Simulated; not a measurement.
# Bi2P4F8Li2, r2SCAN: a self-consistent calculation at fixed positions

Program: an electronic-structure code (development build), plane waves with its own PAW datasets. The cell is a known structure type with other elements put in, at an estimated volume, with no exact symmetry. It was generated, and needn't be a real material.

## Input

Lengths are in Å, energies in eV and positions fractional. Keys for the starting density, mixing and convergence are left out.

```yaml
crystal:
  lattice:
    - [7.31988992, 0.00959265, 0.00378174]
    - [0.00959265, 7.1973144, -0.02329305]
    - [0.00238285, -0.01468041, 4.53838737]
  atoms:
    - { symbol: Bi, position: [0.228314, 0.266714, 0.508256] }
    - { symbol: Bi, position: [0.739597, 0.762448, 0.506627] }
    - { symbol: P, position: [0.009247, 0.987178, 0.994405] }
    - { symbol: P, position: [0.500417, 0.982401, 0.004716] }
    - { symbol: P, position: [0.532881, 0.517816, 0.004028] }
    - { symbol: P, position: [0.01021, 0.50103, 0.990314] }
    - { symbol: F, position: [0.25557, 0.958373, 0.240471] }
    - { symbol: F, position: [0.505903, 0.243037, 0.235309] }
    - { symbol: F, position: [0.238891, 0.527621, 0.269873] }
    - { symbol: F, position: [0.982906, 0.262652, 0.239733] }
    - { symbol: F, position: [0.729291, 0.030411, 0.701762] }
    - { symbol: F, position: [0.019926, 0.749149, 0.793257] }
    - { symbol: F, position: [0.726756, 0.486903, 0.785013] }
    - { symbol: F, position: [0.475104, 0.739264, 0.772867] }
    - { symbol: Li, position: [0.752411, 0.260362, 0.567646] }
    - { symbol: Li, position: [0.290369, 0.756073, 0.495209] }
kpoints:
  mp_grid: { grid: [3, 3, 4], shift: [0.0, 0.0, 0.0] }
magnetization:
  spin_polarized: false
scf:
  occupations: { method: fermi_dirac }
  lower_state_search: "off"
hamiltonian:
  pseudopotentials: { kind: paw }
  xc: r2scan
basis:
  ecutwfc: 500
```

## Result

- Free energy: -34737.2276 eV per cell, -2171.0767 eV per atom (its zero depends on the PAW datasets)
- Energy extrapolated to zero smearing: -34737.1368 eV per cell
- Valence electrons: 112
- k-points at the start of the run: 19
- Spin: not polarised

Electrons near each atom are the smooth valence density's integral over a sphere (radii in Å: Bi 1.40, P 1.39, F 0.96, Li 1.40). The spheres may overlap, only waves up to 11 Å⁻¹ are summed, and the values aren't ionic charges.

| Atom | Electrons |
|---|---|
| Bi 1 | 12.65 |
| Bi 2 | 12.70 |
| P 3 | 4.23 |
| P 4 | 4.21 |
| P 5 | 4.79 |
| P 6 | 4.30 |
| F 7 | 6.72 |
| F 8 | 6.70 |
| F 9 | 6.75 |
| F 10 | 6.75 |
| F 11 | 6.78 |
| F 12 | 6.75 |
| F 13 | 6.82 |
| F 14 | 6.79 |
| Li 15 | 3.36 |
| Li 16 | 3.42 |

Long-wave Fourier components of the smooth valence density, as its integral over the cell times exp(-iG·r), in electrons:

| h k l | d, Å | Re | Im |
|---|---|---|---|
| 1 0 0 | 7.320 | -1.21 | -0.53 |
| 0 1 0 | 7.197 | -1.29 | 2.32 |
| 1 1 0 | 5.139 | -12.4 | -1.63 |
| 1 -1 0 | 5.125 | 9.90 | 4.35 |
| 0 0 1 | 4.538 | -11.0 | 1.16 |
| 1 0 1 | 3.859 | -20.8 | -1.47 |
| 1 0 -1 | 3.855 | 21.6 | 1.25 |
| 0 1 -1 | 3.850 | 16.1 | 2.63 |
| 0 1 1 | 3.828 | -19.6 | 1.79 |
| 2 0 0 | 3.660 | -12.8 | -6.52 |
| 0 2 0 | 3.599 | -14.1 | 3.30 |
| 1 1 -1 | 3.408 | 14.3 | -4.17 |
| 1 -1 1 | 3.407 | -13.3 | -6.59 |
| 1 1 1 | 3.395 | 14.4 | -1.45 |

This state isn't known to be the ground state.
